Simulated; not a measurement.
# BeCo, PBE: a self-consistent calculation at fixed positions

Program: an electronic-structure code (development build), plane waves with its own PAW datasets. The cell matches entry 9008806 of the Crystallography Open Database, at 1.043 times its volume per atom.

## Input

Lengths are in Å, energies in eV and positions fractional. Keys for the starting density, mixing and convergence are left out.

```yaml
crystal:
  lattice:
    - [2.643167, 0.0, 0.0]
    - [0.0, 2.643167, 0.0]
    - [0.0, 0.0, 2.643167]
  atoms:
    - { symbol: Be, position: [0.0, 0.0, 0.0] }
    - { symbol: Co, position: [0.5, 0.5, 0.5] }
kpoints:
  mp_grid: { grid: [7, 7, 7], shift: [0.5, 0.5, 0.5] }
magnetization:
  spin_polarized: false
scf:
  occupations: { method: fermi_dirac }
  lower_state_search: "off"
hamiltonian:
  pseudopotentials: { kind: paw }
  xc: pbe
basis:
  ecutwfc: 420
```

## Result

- Free energy: -5219.4899 eV per cell, -2609.7449 eV per atom (its zero depends on the PAW datasets)
- Energy extrapolated to zero smearing: -5219.4434 eV per cell
- Valence electrons: 19
- k-points at the start of the run: 20
- Spin: not polarised

Electrons near each atom are the smooth valence density's integral over a sphere (radii in Å: Be 1.31, Co 1.39). The spheres may overlap, only waves up to 11 Å⁻¹ are summed, and the values aren't ionic charges.

| Atom | Electrons |
|---|---|
| Be 1 | 2.40 |
| Co 2 | 17.12 |

Long-wave Fourier components of the smooth valence density, as its integral over the cell times exp(-iG·r), in electrons:

| h k l | d, Å | Re | Im |
|---|---|---|---|
| 0 0 1 | 2.643 | -11.3 | 0.00 |
| 0 1 0 | 2.643 | -11.3 | 0.00 |
| 1 0 0 | 2.643 | -11.3 | 0.00 |
| 0 1 1 | 1.869 | 8.96 | 0.00 |
| 0 1 -1 | 1.869 | 8.96 | 0.00 |
| 1 0 1 | 1.869 | 8.96 | 0.00 |
| 1 0 -1 | 1.869 | 8.96 | 0.00 |
| 1 1 0 | 1.869 | 8.96 | 0.00 |
| 1 -1 0 | 1.869 | 8.96 | 0.00 |
| 1 1 1 | 1.526 | -7.30 | 0.00 |
| 1 1 -1 | 1.526 | -7.30 | 0.00 |
| 1 -1 1 | 1.526 | -7.30 | 0.00 |
| 1 -1 -1 | 1.526 | -7.30 | 0.00 |
| 0 0 2 | 1.322 | 5.87 | 0.00 |

This state isn't known to be the ground state.
